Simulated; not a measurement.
# O3IPr2, r2SCAN +U: a self-consistent calculation at fixed positions

Program: an electronic-structure code (development build), plane waves with its own PAW datasets. The cell is a crystal's, with a point defect. It was generated, and needn't be a real material.

## Input

Lengths are in Å, energies in eV and positions fractional. Keys for the starting density, mixing and convergence are left out.

```yaml
crystal:
  lattice:
    - [0.081517, 4.2828, -0.111028]
    - [4.275791, 0.081517, 0.05419]
    - [2.094928, 2.353701, -7.136269]
  atoms:
    - { symbol: O, position: [0.513069, 0.037566, 0.969876] }
    - { symbol: O, position: [0.968998, 0.511858, 0.034454] }
    - { symbol: O, position: [0.272993, 0.752927, 0.499595] }
    - { symbol: I, position: [0.014293, 0.992305, 0.988446] }
    - { symbol: Pr, position: [0.357921, 0.383987, 0.279074] }
    - { symbol: Pr, position: [0.681094, 0.682136, 0.698073] }
kpoints:
  mp_grid: { grid: [5, 5, 3], shift: [0.0, 0.5, 0.5] }
magnetization:
  spin_polarized: false
scf:
  occupations: { method: fermi_dirac }
hamiltonian:
  pseudopotentials: { kind: paw }
  xc: r2scan
  hubbard:
    projectors: all-electron-ortho-atomic
    sites: [{ species: Pr, l: f, u: 7.3, j: 0.59 }]
basis:
  ecutwfc: 500
```

## Result

- Free energy: -23125.9458 eV per cell, -3854.3243 eV per atom (its zero depends on the PAW datasets)
- Energy extrapolated to zero smearing: -23125.8978 eV per cell
- Valence electrons: 61
- k-points at the start of the run: 38
- Spin: not polarised

Electrons near each atom are the smooth valence density's integral over a sphere (radii in Å: O 0.95, I 1.40, Pr 1.40). The spheres may overlap, only waves up to 11 Å⁻¹ are summed, and the values aren't ionic charges.

| Atom | Electrons |
|---|---|
| O 1 | 5.67 |
| O 2 | 5.69 |
| O 3 | 5.57 |
| I 4 | 15.34 |
| Pr 5 | 10.16 |
| Pr 6 | 10.18 |

Eigenvalues of the Hubbard occupation matrices (for one spin):

- Pr 5 4f: 0.00 0.00 0.00 0.00 0.01 0.03 1.00
- Pr 6 4f: 0.00 0.00 0.00 0.01 0.01 0.02 1.00

Long-wave Fourier components of the smooth valence density, as its integral over the cell times exp(-iG·r), in electrons:

| h k l | d, Å | Re | Im |
|---|---|---|---|
| 0 0 1 | 7.099 | 15.0 | 0.55 |
| 1 0 1 | 4.153 | 2.47 | 4.78 |
| 0 1 0 | 4.121 | 3.42 | 6.75 |
| 0 1 1 | 4.062 | 2.84 | -1.06 |
| 1 0 0 | 4.038 | 3.44 | -3.69 |
| 0 0 2 | 3.550 | 13.6 | -0.31 |
| 1 0 2 | 3.256 | 20.8 | -6.36 |
| 0 1 -1 | 3.213 | 20.9 | -10.7 |
| 0 1 2 | 3.131 | 21.4 | 8.78 |
| 1 0 -1 | 3.096 | 21.3 | 3.80 |
| 1 1 1 | 3.083 | 7.55 | -0.85 |
| 1 -1 0 | 2.965 | 7.36 | -1.72 |
| 1 1 2 | 2.847 | 4.28 | 1.59 |
| 1 1 0 | 2.810 | 2.04 | 0.89 |

This state isn't known to be the ground state.
